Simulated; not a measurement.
# Zn8, RPBE: a self-consistent calculation at fixed positions

Program: an electronic-structure code (development build), plane waves with its own PAW datasets. The cell is strained, with displaced atoms. It was generated, and needn't be a real material.

## Input

Lengths are in Å, energies in eV and positions fractional. Keys for the starting density, mixing and convergence are left out.

```yaml
crystal:
  lattice:
    - [5.327898, 0.00151, -0.019542]
    - [-2.662641, 4.671095, 0.00905]
    - [2.64581, -1.8e-05, 4.927464]
  atoms:
    - { symbol: Zn, position: [0.046416, 0.335886, 0.266309] }
    - { symbol: Zn, position: [0.03098, 0.831857, 0.219279] }
    - { symbol: Zn, position: [0.526803, 0.317417, 0.183183] }
    - { symbol: Zn, position: [0.572361, 0.827241, 0.223052] }
    - { symbol: Zn, position: [0.535414, 0.17478, 0.690721] }
    - { symbol: Zn, position: [0.436069, 0.650115, 0.787147] }
    - { symbol: Zn, position: [0.965264, 0.170097, 0.766232] }
    - { symbol: Zn, position: [0.94737, 0.657807, 0.710621] }
kpoints:
  mp_grid: { grid: [4, 4, 4], shift: [0.0, 0.0, 0.5] }
magnetization:
  spin_polarized: false
scf:
  occupations: { method: gaussian, width: 0.1218 }
  lower_state_search: "off"
hamiltonian:
  pseudopotentials: { kind: paw }
  xc: rpbe
basis:
  ecutwfc: 420
```

## Result

- Free energy: -26594.7059 eV per cell, -3324.3382 eV per atom (its zero depends on the PAW datasets)
- Energy extrapolated to zero smearing: -26594.6993 eV per cell
- Valence electrons: 96
- k-points at the start of the run: 32
- Spin: not polarised

Electrons near each atom are the smooth valence density's integral over a sphere (radii in Å: Zn 1.40). The spheres may overlap, only waves up to 11 Å⁻¹ are summed, and the values aren't ionic charges.

| Atom | Electrons |
|---|---|
| Zn 1 | 11.40 |
| Zn 2 | 11.30 |
| Zn 3 | 11.30 |
| Zn 4 | 11.31 |
| Zn 5 | 11.34 |
| Zn 6 | 11.28 |
| Zn 7 | 11.28 |
| Zn 8 | 11.32 |

Long-wave Fourier components of the smooth valence density, as its integral over the cell times exp(-iG·r), in electrons:

| h k l | d, Å | Re | Im |
|---|---|---|---|
| 0 0 1 | 4.937 | 4.03 | -0.07 |
| 0 1 0 | 4.672 | -1.67 | -1.37 |
| 1 0 0 | 4.202 | 0.79 | 4.87 |
| 1 -1 0 | 4.200 | -0.86 | 2.46 |
| 1 0 1 | 4.181 | -6.84 | -1.37 |
| 1 -1 1 | 4.180 | 4.34 | -2.66 |
| 0 1 -1 | 3.394 | -1.82 | 4.55 |
| 0 1 1 | 3.393 | 0.75 | -0.06 |
| 1 0 -1 | 2.691 | -1.62 | -0.39 |
| 1 -1 -1 | 2.690 | 5.32 | 7.44 |
| 1 0 2 | 2.674 | 0.81 | 3.75 |
| 1 -1 2 | 2.674 | -20.0 | -3.15 |
| 2 -1 1 | 2.664 | 0.40 | 9.68 |
| 1 1 0 | 2.598 | 1.08 | 4.94 |

This state isn't known to be the ground state.
